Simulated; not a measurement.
# GeAg2Se4Sc, r2SCAN: a self-consistent calculation at fixed positions

Program: an electronic-structure code (development build), plane waves with its own PAW datasets. The cell is a known structure type with other elements put in, then strained and with its atoms displaced. It was generated, and needn't be a real material.

## Input

Lengths are in Å, energies in eV and positions fractional. Keys for the starting density, mixing and convergence are left out.

```yaml
crystal:
  lattice:
    - [-3.44329, 3.465452, 4.094274]
    - [3.4795, -3.512847, 4.16548]
    - [3.497298, 3.566854, -4.13464]
  atoms:
    - { symbol: Ge, position: [0.497409, 0.466734, 0.970306] }
    - { symbol: Ag, position: [0.741182, 0.247101, 0.517962] }
    - { symbol: Ag, position: [0.224006, 0.759965, 0.474169] }
    - { symbol: Se, position: [0.548837, 0.54282, 0.377122] }
    - { symbol: Se, position: [0.472708, 0.849365, 0.031808] }
    - { symbol: Se, position: [0.13688, 0.193848, 0.683261] }
    - { symbol: Se, position: [0.827431, 0.481006, 0.964437] }
    - { symbol: Sc, position: [0.002883, 0.99841, 0.998593] }
kpoints:
  mp_grid: { grid: [4, 4, 4], shift: [0.0, 0.5, 0.5] }
magnetization:
  spin_polarized: false
scf:
  occupations: { method: gaussian, width: 0.0821 }
  lower_state_search: "off"
hamiltonian:
  pseudopotentials: { kind: paw }
  xc: r2scan
total_charge: -1
basis:
  ecutwfc: 500
```

## Result

- Free energy: -43554.5027 eV per cell, -5444.3128 eV per atom (its zero depends on the PAW datasets)
- Energy extrapolated to zero smearing: -43554.4887 eV per cell
- Valence electrons: 128
- k-points at the start of the run: 32
- Spin: not polarised

Electrons near each atom are the smooth valence density's integral over a sphere (radii in Å: Ge 1.40, Ag 1.40, Se 1.40, Sc 1.40). The spheres may overlap, only waves up to 11 Å⁻¹ are summed, and the values aren't ionic charges.

| Atom | Electrons |
|---|---|
| Ge 1 | 13.88 |
| Ag 2 | 18.27 |
| Ag 3 | 17.95 |
| Se 4 | 15.14 |
| Se 5 | 15.13 |
| Se 6 | 15.50 |
| Se 7 | 15.48 |
| Sc 8 | 9.28 |

Long-wave Fourier components of the smooth valence density, as its integral over the cell times exp(-iG·r), in electrons:

| h k l | d, Å | Re | Im |
|---|---|---|---|
| 0 1 -1 | 5.385 | -24.2 | 3.05 |
| 0 1 0 | 5.353 | -16.1 | -2.08 |
| 1 0 0 | 5.324 | -13.1 | 3.40 |
| 1 0 -1 | 5.306 | -11.1 | -8.82 |
| 0 0 1 | 4.991 | -0.51 | 4.74 |
| 1 -1 0 | 4.914 | -2.86 | -4.10 |
| 1 1 -1 | 4.130 | -32.0 | -1.89 |
| 1 -1 1 | 3.516 | 15.9 | 3.40 |
| 1 -1 -1 | 3.488 | 16.6 | -5.98 |
| 1 1 -2 | 3.184 | 38.1 | -27.0 |
| 0 2 -1 | 3.184 | 41.4 | 32.4 |
| 1 1 0 | 3.179 | 37.4 | -32.4 |
| 2 0 -1 | 3.139 | 35.8 | 36.6 |
| 0 1 -2 | 2.957 | 4.42 | 35.1 |

This state isn't known to be the ground state.
